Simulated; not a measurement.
# C6Al4Zr2, r2SCAN: a self-consistent calculation at fixed positions

Program: an electronic-structure code (development build), plane waves with its own PAW datasets. The cell is a crystal's, with a point defect. It was generated, and needn't be a real material.

## Input

Lengths are in Å, energies in eV and positions fractional. Keys for the starting density, mixing and convergence are left out.

```yaml
crystal:
  lattice:
    - [1.691572, 2.898537, -0.056138]
    - [-1.620795, 2.857673, -0.077108]
    - [0.079582, -2.297253, 16.492468]
  atoms:
    - { symbol: C, position: [0.051749, 0.962716, 0.01707] }
    - { symbol: Al, position: [0.547807, 0.586301, 0.591011] }
    - { symbol: C, position: [0.407999, 0.372066, 0.168214] }
    - { symbol: Zr, position: [0.895227, 0.860532, 0.743052] }
    - { symbol: C, position: [0.257037, 0.177476, 0.638163] }
    - { symbol: Al, position: [0.451418, 0.471257, 0.331542] }
    - { symbol: C, position: [0.521218, 0.581886, 0.825882] }
    - { symbol: C, position: [0.483627, 0.489879, 0.47877] }
    - { symbol: Al, position: [0.991177, 0.059047, 0.212538] }
    - { symbol: C, position: [0.096699, 0.084726, 0.347342] }
    - { symbol: Al, position: [0.109108, 0.214249, 0.467769] }
    - { symbol: Zr, position: [0.153469, 0.315318, 0.90158] }
kpoints:
  mp_grid: { grid: [6, 6, 2], shift: [0.0, 0.0, 0.5] }
magnetization:
  spin_polarized: false
scf:
  occupations: { method: fermi_dirac, width: 0.0128 }
  lower_state_search: "off"
hamiltonian:
  pseudopotentials: { kind: paw }
  xc: r2scan
basis:
  ecutwfc: 500
```

## Result

- Free energy: -12054.2853 eV per cell, -1004.5238 eV per atom (its zero depends on the PAW datasets)
- Energy extrapolated to zero smearing: -12054.2832 eV per cell
- Valence electrons: 60
- k-points at the start of the run: 36
- Spin: not polarised

Electrons near each atom are the smooth valence density's integral over a sphere (radii in Å: C 1.06, Al 1.40, Zr 1.40). The spheres may overlap, only waves up to 11 Å⁻¹ are summed, and the values aren't ionic charges.

| Atom | Electrons |
|---|---|
| C 1 | 3.07 |
| Al 2 | 3.21 |
| C 3 | 3.59 |
| Zr 4 | 10.14 |
| C 5 | 3.89 |
| Al 6 | 3.17 |
| C 7 | 3.96 |
| C 8 | 4.18 |
| Al 9 | 2.82 |
| C 10 | 4.13 |
| Al 11 | 3.32 |
| Zr 12 | 10.18 |

Long-wave Fourier components of the smooth valence density, as its integral over the cell times exp(-iG·r), in electrons:

| h k l | d, Å | Re | Im |
|---|---|---|---|
| 0 0 1 | 16.434 | 2.01 | 13.0 |
| 0 0 2 | 8.217 | -6.03 | 8.75 |
| 0 0 3 | 5.478 | -2.63 | -0.19 |
| 0 0 4 | 4.108 | -0.78 | 5.21 |
| 0 0 5 | 3.287 | -3.50 | 4.02 |
| 1 0 0 | 2.894 | 4.83 | -7.00 |
| 1 0 -1 | 2.885 | 5.74 | -6.09 |
| 1 1 -1 | 2.878 | -0.43 | 6.38 |
| 1 1 0 | 2.841 | 1.22 | 1.69 |
| 0 1 -1 | 2.831 | 2.71 | -2.39 |
| 1 1 -2 | 2.829 | -4.61 | -4.71 |
| 0 1 0 | 2.829 | 0.23 | -4.51 |
| 1 0 1 | 2.817 | 2.42 | 1.69 |
| 1 0 -2 | 2.792 | -4.56 | -7.64 |

This state isn't known to be the ground state.
